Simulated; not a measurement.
# Fe2V4O8, PBE: a self-consistent calculation at fixed positions

Program: an electronic-structure code (development build), plane waves with its own PAW datasets. The cell matches entry 9012329 of the Crystallography Open Database, at 1.041 times its volume per atom.

## Input

Lengths are in Å, energies in eV and positions fractional. Keys for the starting density, mixing and convergence are left out.

```yaml
crystal:
  lattice:
    - [0.0, 4.283882, 4.283882]
    - [4.283882, 0.0, 4.283882]
    - [4.283882, 4.283882, 0.0]
  atoms:
    - { symbol: Fe, position: [0.0, 0.0, 0.0] }
    - { symbol: Fe, position: [0.25, 0.25, 0.25] }
    - { symbol: V, position: [0.625, 0.625, 0.625] }
    - { symbol: V, position: [0.125, 0.625, 0.625] }
    - { symbol: V, position: [0.625, 0.625, 0.125] }
    - { symbol: V, position: [0.625, 0.125, 0.625] }
    - { symbol: O, position: [0.386, 0.386, 0.386] }
    - { symbol: O, position: [0.408, 0.864, 0.864] }
    - { symbol: O, position: [0.386, 0.386, 0.842] }
    - { symbol: O, position: [0.864, 0.408, 0.864] }
    - { symbol: O, position: [0.842, 0.386, 0.386] }
    - { symbol: O, position: [0.864, 0.864, 0.864] }
    - { symbol: O, position: [0.386, 0.842, 0.386] }
    - { symbol: O, position: [0.864, 0.864, 0.408] }
kpoints:
  mp_grid: { grid: [4, 4, 4], shift: [0.0, 0.0, 0.0] }
magnetization:
  spin_polarized: false
scf:
  occupations: { method: fermi_dirac }
  lower_state_search: "off"
hamiltonian:
  pseudopotentials: { kind: paw }
  xc: pbe
basis:
  ecutwfc: 420
```

## Result

- Free energy: -25152.6475 eV per cell, -1796.6177 eV per atom (its zero depends on the PAW datasets)
- Energy extrapolated to zero smearing: -25152.2711 eV per cell
- Valence electrons: 132
- k-points at the start of the run: 8
- Spin: not polarised

Electrons near each atom are the smooth valence density's integral over a sphere (radii in Å: Fe 1.40, V 1.40, O 0.95). The spheres may overlap, only waves up to 11 Å⁻¹ are summed, and the values aren't ionic charges.

| Atom | Electrons |
|---|---|
| Fe 1 | 15.65 |
| Fe 2 | 15.65 |
| V 3 | 12.62 |
| V 4 | 12.62 |
| V 5 | 12.62 |
| V 6 | 12.62 |
| O 7 | 5.69 |
| O 8 | 5.69 |
| O 9 | 5.69 |
| O 10 | 5.69 |
| O 11 | 5.69 |
| O 12 | 5.69 |
| O 13 | 5.69 |
| O 14 | 5.69 |

Long-wave Fourier components of the smooth valence density, as its integral over the cell times exp(-iG·r), in electrons:

| h k l | d, Å | Re | Im |
|---|---|---|---|
| 0 0 1 | 4.947 | -4.39 | 4.39 |
| 0 1 0 | 4.947 | -4.39 | 4.39 |
| 1 0 0 | 4.947 | -4.39 | 4.39 |
| 1 1 1 | 4.947 | -4.39 | -4.39 |
| 0 1 -1 | 3.029 | 23.6 | 0.00 |
| 1 0 -1 | 3.029 | 23.6 | 0.00 |
| 1 1 2 | 3.029 | 23.6 | 0.00 |
| 1 2 1 | 3.029 | 23.6 | 0.00 |
| 1 -1 0 | 3.029 | 23.6 | 0.00 |
| 2 1 1 | 3.029 | 23.6 | 0.00 |
| 0 1 2 | 2.583 | 20.0 | 20.0 |
| 0 2 1 | 2.583 | 20.0 | 20.0 |
| 1 0 2 | 2.583 | 20.0 | 20.0 |
| 1 1 -1 | 2.583 | 20.0 | -20.0 |

This state isn't known to be the ground state.
